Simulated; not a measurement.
# COH2, PBE: a self-consistent calculation at fixed positions

Program: an electronic-structure code (development build), plane waves with its own PAW datasets. The system is an isolated atom, molecule or cluster in a periodic box.

## Input

Lengths are in Å, energies in eV and positions fractional. Keys for the starting density, mixing and convergence are left out.

```yaml
crystal:
  lattice:
    - [11.364877, 0.0, 0.0]
    - [0.0, 10.609867, 0.0]
    - [0.0, 0.0, 10.434443]
  atoms:
    - { symbol: C, position: [0.529515567, 0.512323838, 0.524967997], spin: 1.0 }
    - { symbol: O, position: [0.411272425, 0.497250401, 0.491424968], spin: 1.0 }
    - { symbol: H, position: [0.576779217, 0.421493318, 0.534069526] }
    - { symbol: H, position: [0.588727575, 0.578506682, 0.465930474] }
kpoints:
  mp_grid: { grid: [1, 1, 1], shift: [0.0, 0.0, 0.0] }
magnetization:
  spin_polarized: true
scf:
  occupations: { method: fermi_dirac }
hamiltonian:
  pseudopotentials: { kind: paw }
  xc: pbe
basis:
  ecutwfc: 420
```

## Result

- Free energy: -847.2787 eV per cell, -211.8197 eV per atom (its zero depends on the PAW datasets)
- Energy extrapolated to zero smearing: -847.2785 eV per cell
- Valence electrons: 12
- k-points at the start of the run: 1
- Spin: collinear, with every site's spin moment under 0.01 μB

Electrons near each atom are the smooth valence density's integral over a sphere (radii in Å: C 1.06, O 0.95, H 0.66). The spheres may overlap, only waves up to 11 Å⁻¹ are summed, and the values aren't ionic charges.

| Atom | Electrons |
|---|---|
| C 1 | 4.27 |
| O 2 | 5.58 |
| H 3 | 0.85 |
| H 4 | 0.80 |

Long-wave Fourier components of the smooth valence density, as its integral over the cell times exp(-iG·r), in electrons:

| h k l | d, Å | Re | Im |
|---|---|---|---|
| 1 0 0 | 11.365 | -10.4 | -1.70 |
| 0 1 0 | 10.610 | -11.3 | 0.18 |
| 0 0 1 | 10.434 | -11.5 | 0.26 |
| 1 1 0 | 7.755 | 9.68 | 1.58 |
| 1 -1 0 | 7.755 | 9.94 | 1.91 |
| 1 0 1 | 7.686 | 9.64 | 1.39 |
| 1 0 -1 | 7.686 | 10.2 | 1.95 |
| 0 1 1 | 7.439 | 11.0 | -0.41 |
| 0 1 -1 | 7.439 | 10.7 | 0.06 |
| 1 1 1 | 6.224 | -9.10 | -1.23 |
| 1 1 -1 | 6.224 | -9.39 | -1.88 |
| 1 -1 1 | 6.224 | -9.12 | -1.68 |
| 1 -1 -1 | 6.224 | -9.88 | -2.07 |
| 2 0 0 | 5.682 | 6.34 | 2.49 |

This state isn't known to be the ground state.
